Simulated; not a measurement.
# Te8Np6, PBE: a self-consistent calculation at fixed positions

Program: an electronic-structure code (development build), plane waves with its own PAW datasets. The cell matches entry 1538881 of the Crystallography Open Database, at 1.009 times its volume per atom.

## Input

Lengths are in Å, energies in eV and positions fractional. Keys for the starting density, mixing and convergence are left out.

```yaml
crystal:
  lattice:
    - [-4.715882, 4.715882, 4.715882]
    - [4.715882, -4.715882, 4.715882]
    - [4.715882, 4.715882, -4.715882]
  atoms:
    - { symbol: Te, position: [0.166, 0.166, 0.166] }
    - { symbol: Te, position: [0.834, 0.5, 0.0] }
    - { symbol: Te, position: [0.5, 0.0, 0.334] }
    - { symbol: Te, position: [0.0, 0.834, 0.5] }
    - { symbol: Te, position: [0.334, 0.5, 0.0] }
    - { symbol: Te, position: [0.666, 0.666, 0.666] }
    - { symbol: Te, position: [0.0, 0.334, 0.5] }
    - { symbol: Te, position: [0.5, 0.0, 0.834] }
    - { symbol: Np, position: [0.25, 0.625, 0.375] }
    - { symbol: Np, position: [0.375, 0.25, 0.625] }
    - { symbol: Np, position: [0.75, 0.875, 0.125] }
    - { symbol: Np, position: [0.125, 0.75, 0.875] }
    - { symbol: Np, position: [0.625, 0.375, 0.25] }
    - { symbol: Np, position: [0.875, 0.125, 0.75] }
kpoints:
  mp_grid: { grid: [3, 3, 3], shift: [0.5, 0.5, 0.5] }
magnetization:
  spin_polarized: false
scf:
  occupations: { method: fermi_dirac }
  lower_state_search: "off"
hamiltonian:
  pseudopotentials: { kind: paw }
  xc: pbe
basis:
  ecutwfc: 420
```

## Result

- Free energy: -143229.1416 eV per cell, -10230.6530 eV per atom (its zero depends on the PAW datasets)
- Energy extrapolated to zero smearing: -143227.5458 eV per cell
- Valence electrons: 218
- k-points at the start of the run: 4
- Spin: not polarised

Electrons near each atom are the smooth valence density's integral over a sphere (radii in Å: Te 1.40, Np 1.40). The spheres may overlap, only waves up to 11 Å⁻¹ are summed, and the values aren't ionic charges.

| Atom | Electrons |
|---|---|
| Te 1 | 14.19 |
| Te 2 | 14.19 |
| Te 3 | 14.19 |
| Te 4 | 14.19 |
| Te 5 | 14.19 |
| Te 6 | 14.19 |
| Te 7 | 14.19 |
| Te 8 | 14.19 |
| Np 9 | 11.99 |
| Np 10 | 11.99 |
| Np 11 | 11.99 |
| Np 12 | 11.99 |
| Np 13 | 11.99 |
| Np 14 | 11.99 |

Long-wave Fourier components of the smooth valence density, as the integral over the cell of the density times exp(-iG·r), in electrons:

| h k l | d, Å | Re | Im |
|---|---|---|---|
| 0 1 1 | 3.850 | -16.3 | 4.92 |
| 0 1 -2 | 3.850 | -16.3 | 4.92 |
| 0 2 -1 | 3.850 | 16.3 | 4.92 |
| 1 0 1 | 3.850 | -16.3 | 4.92 |
| 1 0 -2 | 3.850 | 16.3 | -4.92 |
| 1 1 0 | 3.850 | -16.3 | 4.92 |
| 1 1 -2 | 3.850 | 16.3 | -4.92 |
| 1 -2 0 | 3.850 | -16.3 | 4.92 |
| 1 -2 1 | 3.850 | 16.3 | -4.92 |
| 2 0 -1 | 3.850 | -16.3 | -4.92 |
| 2 -1 0 | 3.850 | 16.3 | 4.92 |
| 2 -1 -1 | 3.850 | 16.3 | 4.92 |
| 0 0 2 | 3.335 | 5.91 | 0.00 |
| 0 2 0 | 3.335 | 5.91 | 0.00 |

This state isn't known to be the ground state.
